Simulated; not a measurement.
# KO8AuS2, r2SCAN: a self-consistent calculation at fixed positions

Program: an electronic-structure code (development build), plane waves with its own PAW datasets. The cell is a known structure type with other elements put in, at an estimated volume, with no exact symmetry. It was generated, and needn't be a real material.

## Input

Lengths are in Å, energies in eV and positions fractional. Keys for the starting density, mixing and convergence are left out.

```yaml
crystal:
  lattice:
    - [0.03487614, 5.14220348, 0.07983318]
    - [5.08511965, -2.53511237, -0.11167986]
    - [3.203408, -0.07912793, -6.47072085]
  atoms:
    - { symbol: K, position: [0.513026, 0.992457, 0.500891] }
    - { symbol: O, position: [0.675226, 0.359511, 0.073688] }
    - { symbol: O, position: [0.327796, 0.641742, 0.924398] }
    - { symbol: Au, position: [0.002381, 0.994628, 0.01308] }
    - { symbol: O, position: [0.368323, 0.237803, 0.785059] }
    - { symbol: O, position: [0.133608, 0.758352, 0.202862] }
    - { symbol: O, position: [0.625412, 0.757799, 0.213254] }
    - { symbol: O, position: [0.851342, 0.230757, 0.799102] }
    - { symbol: S, position: [0.702371, 0.427358, 0.835138] }
    - { symbol: S, position: [0.299398, 0.60351, 0.159309] }
    - { symbol: O, position: [0.865919, 0.718539, 0.672063] }
    - { symbol: O, position: [0.169221, 0.291589, 0.33624] }
kpoints:
  mp_grid: { grid: [4, 4, 3], shift: [0.5, 0.0, 0.5] }
magnetization:
  spin_polarized: false
scf:
  occupations: { method: fermi_dirac, width: 0.0316 }
  lower_state_search: "off"
hamiltonian:
  pseudopotentials: { kind: paw }
  xc: r2scan
basis:
  ecutwfc: 500
```

## Result

- Free energy: -21058.3730 eV per cell, -1754.8644 eV per atom (its zero depends on the PAW datasets)
- Energy extrapolated to zero smearing: -21058.3730 eV per cell
- Valence electrons: 88
- k-points at the start of the run: 24
- Spin: not polarised

Electrons near each atom are the smooth valence density's integral over a sphere (radii in Å: K 1.40, O 0.95, Au 1.40, S 1.32). The spheres may overlap, only waves up to 11 Å⁻¹ are summed, and the values aren't ionic charges.

| Atom | Electrons |
|---|---|
| K 1 | 7.80 |
| O 2 | 5.73 |
| O 3 | 5.70 |
| Au 4 | 18.40 |
| O 5 | 5.69 |
| O 6 | 5.95 |
| O 7 | 5.80 |
| O 8 | 5.74 |
| S 9 | 8.21 |
| S 10 | 8.17 |
| O 11 | 5.96 |
| O 12 | 5.82 |

Long-wave Fourier components of the smooth valence density, as its integral over the cell times exp(-iG·r), in electrons:

| h k l | d, Å | Re | Im |
|---|---|---|---|
| 0 0 1 | 6.423 | 24.4 | -1.02 |
| 0 1 1 | 4.912 | 11.7 | -0.06 |
| 0 1 0 | 4.540 | 7.66 | 1.45 |
| 1 0 0 | 4.525 | 6.61 | -0.13 |
| 1 -1 0 | 4.423 | 8.79 | -0.53 |
| 1 -1 -1 | 4.160 | 3.44 | -0.12 |
| 1 0 1 | 4.105 | 3.60 | -0.65 |
| 0 1 2 | 3.474 | 30.8 | -2.38 |
| 1 0 -1 | 3.393 | 18.6 | 0.48 |
| 1 -1 1 | 3.280 | 16.9 | -2.37 |
| 0 0 2 | 3.211 | 0.05 | -1.79 |
| 0 1 -1 | 3.100 | -7.64 | 1.13 |
| 1 -1 -2 | 2.975 | 10.9 | 1.86 |
| 1 0 2 | 2.907 | 10.3 | -2.25 |

This state isn't known to be the ground state.
